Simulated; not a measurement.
# I2C2O6, HSE06: a self-consistent calculation at fixed positions

Program: an electronic-structure code (development build), plane waves with its own PAW datasets. The cell is a known structure type with other elements put in, then strained and with its atoms displaced. It was generated, and needn't be a real material.

## Input

Lengths are in Å, energies in eV and positions fractional. Keys for the starting density, mixing and convergence are left out.

```yaml
crystal:
  lattice:
    - [2.531027, 4.705218, -0.109253]
    - [-2.669103, 4.784937, 0.028752]
    - [-0.103077, -3.213595, 5.983228]
  atoms:
    - { symbol: I, position: [0.003001, 0.000354, 0.998318] }
    - { symbol: I, position: [0.50327, 0.49877, 0.505122] }
    - { symbol: C, position: [0.25743, 0.243482, 0.749574] }
    - { symbol: C, position: [0.747099, 0.748346, 0.248721] }
    - { symbol: O, position: [0.521839, 0.967968, 0.743278] }
    - { symbol: O, position: [0.2531, 0.523068, 0.746648] }
    - { symbol: O, position: [0.971246, 0.244971, 0.752713] }
    - { symbol: O, position: [0.468069, 0.025434, 0.250231] }
    - { symbol: O, position: [0.746182, 0.474009, 0.25077] }
    - { symbol: O, position: [0.024314, 0.757152, 0.24922] }
kpoints:
  mp_grid: { grid: [3, 2, 2], shift: [0, 0, 0] }
magnetization:
  spin_polarized: false
scf:
  occupations: { method: fermi_dirac }
hamiltonian:
  pseudopotentials: { kind: paw }
  xc: hse06
basis:
  ecutwfc: 420
```

## Result

The hybrid ran on the mesh above. Its free energy and density were then corrected to a 4×4×3 mesh, by adding the change that a PBE run showed between the two meshes.

- Free energy: -18920.6748 eV per cell, -1892.0675 eV per atom (its zero depends on the PAW datasets)
- Valence electrons: 78
- k-points at the start of the run: 8
- Spin: not polarised

Electrons near each atom are the smooth valence density's integral over a sphere (radii in Å: I 1.40, C 1.06, O 0.95). The spheres may overlap, only waves up to 11 Å⁻¹ are summed, and the values aren't ionic charges.

| Atom | Electrons |
|---|---|
| I 1 | 14.79 |
| I 2 | 14.81 |
| C 3 | 4.16 |
| C 4 | 4.14 |
| O 5 | 5.71 |
| O 6 | 5.57 |
| O 7 | 5.60 |
| O 8 | 5.66 |
| O 9 | 5.59 |
| O 10 | 5.61 |

Long-wave Fourier components of the smooth valence density, as its integral over the cell times exp(-iG·r), in electrons:

| h k l | d, Å | Re | Im |
|---|---|---|---|
| 0 0 1 | 5.950 | -0.25 | 0.59 |
| 1 1 -1 | 4.604 | 0.27 | -0.75 |
| 0 1 0 | 4.509 | 0.37 | -0.01 |
| 1 0 0 | 4.307 | -0.40 | -0.15 |
| 1 1 0 | 4.157 | 13.2 | -0.96 |
| 1 0 -1 | 4.106 | 12.9 | 0.00 |
| 0 1 -1 | 4.038 | 12.4 | 0.23 |
| 1 1 -2 | 3.280 | 30.9 | 0.18 |
| 0 1 1 | 3.269 | 31.6 | -0.23 |
| 1 0 1 | 3.086 | 30.9 | -0.65 |
| 0 0 2 | 2.975 | -10.1 | -0.85 |
| 1 0 -2 | 2.872 | 0.54 | -1.10 |
| 1 1 1 | 2.828 | 0.33 | 0.19 |
| 0 1 -2 | 2.774 | -0.80 | -0.80 |

This state isn't known to be the ground state.
